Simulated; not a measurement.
# NH3, r2SCAN: a self-consistent calculation at fixed positions

Program: an electronic-structure code (development build), plane waves with its own PAW datasets. The system is an isolated atom, molecule or cluster in a periodic box.

## Input

Lengths are in Å, energies in eV and positions fractional. Keys for the starting density, mixing and convergence are left out.

```yaml
crystal:
  lattice:
    - [12.714487, 0.0, 0.0]
    - [0.0, 12.578701, 0.0]
    - [0.0, 0.0, 13.127444]
  atoms:
    - { symbol: "N", position: [0.474216012, 0.519253994, 0.505368534] }
    - { symbol: H, position: [0.546340669, 0.54144344, 0.530390902] }
    - { symbol: H, position: [0.453659331, 0.45855656, 0.560611645] }
    - { symbol: H, position: [0.482237197, 0.472004984, 0.439388355] }
kpoints:
  mp_grid: { grid: [1, 1, 1], shift: [0.0, 0.0, 0.0] }
magnetization:
  spin_polarized: false
scf:
  occupations: { method: gaussian, width: 0.0588 }
  lower_state_search: "off"
hamiltonian:
  pseudopotentials: { kind: paw }
  xc: r2scan
basis:
  ecutwfc: 500
```

## Result

- Free energy: -433.4980 eV per cell, -108.3745 eV per atom (its zero depends on the PAW datasets)
- Energy extrapolated to zero smearing: -433.4980 eV per cell
- Valence electrons: 8
- k-points at the start of the run: 1
- Spin: not polarised

Electrons near each atom are the smooth valence density's integral over a sphere (radii in Å: N 1.02, H 0.66). The spheres may overlap, only waves up to 11 Å⁻¹ are summed, and the values aren't ionic charges.

| Atom | Electrons |
|---|---|
| N 1 | 5.34 |
| H 2 | 0.97 |
| H 3 | 0.86 |
| H 4 | 0.90 |

Long-wave Fourier components of the smooth valence density, as its integral over the cell times exp(-iG·r), in electrons:

| h k l | d, Å | Re | Im |
|---|---|---|---|
| 0 0 1 | 13.127 | -7.69 | 0.33 |
| 1 0 0 | 12.714 | -7.64 | -0.99 |
| 0 1 0 | 12.579 | -7.67 | 0.54 |
| 1 0 1 | 9.133 | 7.39 | 0.64 |
| 1 0 -1 | 9.133 | 7.31 | 1.26 |
| 0 1 1 | 9.082 | 7.35 | -0.86 |
| 0 1 -1 | 9.082 | 7.41 | -0.23 |
| 1 1 0 | 8.942 | 7.36 | 0.44 |
| 1 -1 0 | 8.942 | 7.31 | 1.46 |
| 1 1 1 | 7.390 | -7.09 | -0.13 |
| 1 1 -1 | 7.390 | -7.07 | -0.67 |
| 1 -1 1 | 7.390 | -7.10 | -1.12 |
| 1 -1 -1 | 7.390 | -6.97 | -1.74 |
| 0 0 2 | 6.564 | 6.84 | -0.61 |

This state isn't known to be the ground state.
